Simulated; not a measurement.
# CsSe3Cd4, PBE: a self-consistent calculation at fixed positions

Program: an electronic-structure code (development build), plane waves with its own PAW datasets. The cell is disordered. It was generated, and needn't be a real material.

## Input

Lengths are in Å, energies in eV and positions fractional. Keys for the starting density, mixing and convergence are left out.

```yaml
crystal:
  lattice:
    - [7.089901, -1.029413, -0.322378]
    - [-1.427778, 6.873869, 1.050024]
    - [0.086945, -0.631851, 5.445605]
  atoms:
    - { symbol: Cs, position: [0.017182, 0.802899, 0.376814] }
    - { symbol: Se, position: [0.653556, 0.413001, 0.07419] }
    - { symbol: Se, position: [0.056543, 0.492743, 0.885973] }
    - { symbol: Se, position: [0.244931, 0.370912, 0.271592] }
    - { symbol: Cd, position: [0.508248, 0.582443, 0.654253] }
    - { symbol: Cd, position: [0.718425, 0.034061, 0.007562] }
    - { symbol: Cd, position: [0.553308, 0.021682, 0.507695] }
    - { symbol: Cd, position: [0.287457, 0.145648, 0.858559] }
kpoints:
  mp_grid: { grid: [3, 3, 4], shift: [0.5, 0.0, 0.0] }
magnetization:
  spin_polarized: false
scf:
  occupations: { method: fermi_dirac }
  lower_state_search: "off"
hamiltonian:
  pseudopotentials: { kind: paw }
  xc: pbe
basis:
  ecutwfc: 420
```

## Result

- Free energy: -55096.0121 eV per cell, -6887.0015 eV per atom (its zero depends on the PAW datasets)
- Energy extrapolated to zero smearing: -55095.9494 eV per cell
- Valence electrons: 137
- k-points at the start of the run: 19
- Spin: not polarised

Electrons near each atom are the smooth valence density's integral over a sphere (radii in Å: Cs 1.40, Se 1.40, Cd 1.40). The spheres may overlap, only waves up to 11 Å⁻¹ are summed, and the values aren't ionic charges.

| Atom | Electrons |
|---|---|
| Cs 1 | 6.71 |
| Se 2 | 14.78 |
| Se 3 | 14.74 |
| Se 4 | 14.75 |
| Cd 5 | 18.57 |
| Cd 6 | 18.62 |
| Cd 7 | 18.61 |
| Cd 8 | 18.62 |

Long-wave Fourier components of the smooth valence density, as its integral over the cell times exp(-iG·r), in electrons:

| h k l | d, Å | Re | Im |
|---|---|---|---|
| 1 0 0 | 6.732 | -30.4 | -1.39 |
| 0 1 0 | 6.661 | -3.86 | -24.1 |
| 1 -1 0 | 5.848 | 1.62 | 9.14 |
| 0 0 1 | 5.480 | 18.0 | 12.6 |
| 0 1 1 | 4.295 | -11.2 | -22.0 |
| 1 0 -1 | 4.253 | 11.1 | 17.8 |
| 1 0 1 | 4.247 | 24.3 | -0.80 |
| 0 1 -1 | 4.172 | -0.33 | -22.4 |
| 1 1 0 | 4.084 | -23.1 | 19.5 |
| 1 -1 -1 | 4.054 | -3.77 | -7.17 |
| 1 -1 1 | 3.945 | -1.62 | -4.84 |
| 2 -1 0 | 3.534 | -16.5 | -24.8 |
| 1 -2 0 | 3.503 | -15.6 | 4.52 |
| 2 0 0 | 3.366 | -3.74 | -29.6 |

This state isn't known to be the ground state.
